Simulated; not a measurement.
# Li10Pt6Sn3, BLYP: a self-consistent calculation at fixed positions

Program: an electronic-structure code (development build), plane waves with its own PAW datasets. The system is an isolated atom, molecule or cluster in a periodic box.

## Input

Lengths are in Å, energies in eV and positions fractional. Keys for the starting density, mixing and convergence are left out.

```yaml
crystal:
  lattice:
    - [14.547638, 0.0, 0.0]
    - [0.0, 14.547638, 0.0]
    - [0.0, 0.0, 14.547638]
  atoms:
    - { symbol: Li, position: [0.435209146, 0.614488075, 0.375654396] }
    - { symbol: Li, position: [0.433245787, 0.38664547, 0.375654396] }
    - { symbol: Li, position: [0.631545067, 0.498866455, 0.375654396] }
    - { symbol: Li, position: [0.5, 0.273290941, 0.492685553] }
    - { symbol: Pt, position: [0.57460765, 0.38664547, 0.405277907] }
    - { symbol: Pt, position: [0.560864135, 0.621289347, 0.405277907] }
    - { symbol: Pt, position: [0.364528215, 0.492065183, 0.405277907] }
    - { symbol: Li, position: [0.566754213, 0.38664547, 0.617031157] }
    - { symbol: Li, position: [0.5, 0.5, 0.5] }
    - { symbol: Pt, position: [0.42539235, 0.38664547, 0.587407645] }
    - { symbol: Li, position: [0.303664079, 0.61335453, 0.492685553] }
    - { symbol: Sn, position: [0.303664079, 0.38664547, 0.496342776] }
    - { symbol: Li, position: [0.368454933, 0.498866455, 0.617031157] }
    - { symbol: Pt, position: [0.439135865, 0.621289347, 0.587407645] }
    - { symbol: Li, position: [0.696335921, 0.61335453, 0.492685553] }
    - { symbol: Sn, position: [0.696335921, 0.38664547, 0.496342776] }
    - { symbol: Li, position: [0.564790854, 0.614488075, 0.617031157] }
    - { symbol: Pt, position: [0.635471785, 0.492065183, 0.587407645] }
    - { symbol: Sn, position: [0.5, 0.726709059, 0.496342776] }
kpoints:
  mp_grid: { grid: [1, 1, 1], shift: [0.0, 0.0, 0.0] }
magnetization:
  spin_polarized: false
scf:
  occupations: { method: fermi_dirac }
  lower_state_search: "off"
hamiltonian:
  pseudopotentials: { kind: paw }
  xc: blyp
basis:
  ecutwfc: 420
```

## Result

- Free energy: -95449.7429 eV per cell, -5023.6707 eV per atom (its zero depends on the PAW datasets)
- Energy extrapolated to zero smearing: -95449.5464 eV per cell
- Valence electrons: 180
- k-points at the start of the run: 1
- Spin: not polarised

Electrons near each atom are the smooth valence density's integral over a sphere (radii in Å: Li 1.40, Pt 1.40, Sn 1.40). The spheres may overlap, only waves up to 11 Å⁻¹ are summed, and the values aren't ionic charges.

| Atom | Electrons |
|---|---|
| Li 1 | 4.87 |
| Li 2 | 4.86 |
| Li 3 | 4.86 |
| Li 4 | 2.90 |
| Pt 5 | 17.48 |
| Pt 6 | 17.48 |
| Pt 7 | 17.48 |
| Li 8 | 4.86 |
| Li 9 | 4.16 |
| Pt 10 | 17.48 |
| Li 11 | 2.90 |
| Sn 12 | 13.02 |
| Li 13 | 4.86 |
| Pt 14 | 17.48 |
| Li 15 | 2.90 |
| Sn 16 | 13.02 |
| Li 17 | 4.86 |
| Pt 18 | 17.48 |
| Sn 19 | 13.02 |

Long-wave Fourier components of the smooth valence density, as its integral over the cell times exp(-iG·r), in electrons:

| h k l | d, Å | Re | Im |
|---|---|---|---|
| 0 0 1 | 14.548 | -154 | -3.66 |
| 0 1 0 | 14.548 | -132 | -4.02 |
| 1 0 0 | 14.548 | -132 | 0.00 |
| 0 1 1 | 10.287 | 111 | 6.43 |
| 0 1 -1 | 10.287 | 112 | 1.22 |
| 1 0 1 | 10.287 | 113 | 2.63 |
| 1 0 -1 | 10.287 | 110 | -2.58 |
| 1 1 0 | 10.287 | 94.0 | -6.95 |
| 1 -1 0 | 10.287 | 94.0 | 6.95 |
| 1 1 1 | 8.399 | -75.8 | 4.88 |
| 1 1 -1 | 8.399 | -80.0 | 8.42 |
| 1 -1 1 | 8.399 | -75.6 | -8.31 |
| 1 -1 -1 | 8.399 | -80.2 | -4.78 |
| 0 0 2 | 7.274 | 89.6 | 4.35 |

This state isn't known to be the ground state.
